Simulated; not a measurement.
# Si10Lu5Pt10, r2SCAN: a self-consistent calculation at fixed positions

Program: an electronic-structure code (development build), plane waves with its own PAW datasets. The cell is a slab in vacuum. It was generated, and needn't be a real material.

## Input

Lengths are in Å, energies in eV and positions fractional. Keys for the starting density, mixing and convergence are left out.

```yaml
crystal:
  lattice:
    - [4.013611, 0.0, 0.0]
    - [2.037174, 7.985283, 0.0]
    - [0.0, 0.0, 28.47642733]
  atoms:
    - { symbol: Si, position: [0.440959, 0.10314, 0.31269848] }
    - { symbol: Si, position: [0.621725, 0.668025, 0.39933337] }
    - { symbol: Si, position: [0.835226, 0.279898, 0.49064764] }
    - { symbol: Si, position: [0.047567, 0.845094, 0.57752792] }
    - { symbol: Si, position: [0.202985, 0.427758, 0.67207311] }
    - { symbol: Si, position: [0.722426, 0.495666, 0.33099678] }
    - { symbol: Si, position: [0.916982, 0.080851, 0.41483359] }
    - { symbol: Si, position: [0.109121, 0.651876, 0.51315755] }
    - { symbol: Si, position: [0.317631, 0.236547, 0.59846497] }
    - { symbol: Si, position: [0.534106, 0.811026, 0.68667187] }
    - { symbol: Lu, position: [0.109778, 0.807041, 0.32431682] }
    - { symbol: Lu, position: [0.287149, 0.380353, 0.41109997] }
    - { symbol: Lu, position: [0.498749, 0.952906, 0.49826057] }
    - { symbol: Lu, position: [0.658421, 0.5548, 0.59324456] }
    - { symbol: Lu, position: [0.853774, 0.124322, 0.68271673] }
    - { symbol: Pt, position: [0.892885, 0.187185, 0.34410874] }
    - { symbol: Pt, position: [0.068697, 0.764788, 0.42682087] }
    - { symbol: Pt, position: [0.259139, 0.356023, 0.52366654] }
    - { symbol: Pt, position: [0.465148, 0.947247, 0.61258745] }
    - { symbol: Pt, position: [0.650613, 0.533286, 0.7015075] }
    - { symbol: Pt, position: [0.280733, 0.408165, 0.2984925] }
    - { symbol: Pt, position: [0.523024, 0.981622, 0.39278634] }
    - { symbol: Pt, position: [0.698876, 0.55191, 0.47379013] }
    - { symbol: Pt, position: [0.874868, 0.148277, 0.57054038] }
    - { symbol: Pt, position: [0.033118, 0.751653, 0.65677823] }
kpoints:
  mp_grid: { grid: [5, 3, 1], shift: [0.5, 0.0, 0.0] }
magnetization:
  spin_polarized: false
scf:
  occupations: { method: fermi_dirac, width: 0.066 }
  lower_state_search: "off"
hamiltonian:
  pseudopotentials: { kind: paw }
  xc: r2scan
efield:
  axis: 3
  dipole_correction: true
basis:
  ecutwfc: 500
```

## Result

- Free energy: -205492.1218 eV per cell, -8219.6849 eV per atom (its zero depends on the PAW datasets)
- Energy extrapolated to zero smearing: -205492.0363 eV per cell
- Valence electrons: 345
- k-points at the start of the run: 8
- Spin: not polarised

Electrons near each atom are the smooth valence density's integral over a sphere (radii in Å: Si 1.40, Lu 1.40, Pt 1.40). The spheres may overlap, only waves up to 11 Å⁻¹ are summed, and the values aren't ionic charges.

| Atom | Electrons |
|---|---|
| Si 1 | 3.85 |
| Si 2 | 4.27 |
| Si 3 | 4.29 |
| Si 4 | 4.06 |
| Si 5 | 3.67 |
| Si 6 | 3.86 |
| Si 7 | 4.66 |
| Si 8 | 3.88 |
| Si 9 | 4.27 |
| Si 10 | 4.40 |
| Lu 11 | 22.75 |
| Lu 12 | 22.83 |
| Lu 13 | 22.76 |
| Lu 14 | 22.79 |
| Lu 15 | 22.68 |
| Pt 16 | 17.55 |
| Pt 17 | 17.47 |
| Pt 18 | 17.57 |
| Pt 19 | 17.51 |
| Pt 20 | 17.28 |
| Pt 21 | 17.17 |
| Pt 22 | 17.62 |
| Pt 23 | 17.56 |
| Pt 24 | 17.49 |
| Pt 25 | 17.53 |

Long-wave Fourier components of the smooth valence density, as its integral over the cell times exp(-iG·r), in electrons:

| h k l | d, Å | Re | Im |
|---|---|---|---|
| 0 0 1 | 28.476 | -242 | 0.65 |
| 0 0 2 | 14.238 | 37.8 | 2.19 |
| 0 0 3 | 9.492 | 76.9 | -6.05 |
| 0 1 0 | 7.985 | 0.34 | 2.30 |
| 0 1 1 | 7.689 | -8.85 | -1.50 |
| 0 1 -1 | 7.689 | 2.65 | -3.33 |
| 0 0 4 | 7.119 | -44.6 | 5.82 |
| 0 1 2 | 6.965 | 5.29 | -0.97 |
| 0 1 -2 | 6.965 | -2.05 | 1.46 |
| 0 1 3 | 6.111 | 18.3 | 7.77 |
| 0 1 -3 | 6.111 | 7.06 | 4.03 |
| 0 0 5 | 5.695 | -27.9 | -1.55 |
| 0 1 4 | 5.314 | -40.0 | -14.8 |
| 0 1 -4 | 5.314 | -5.43 | -5.24 |

This state isn't known to be the ground state.
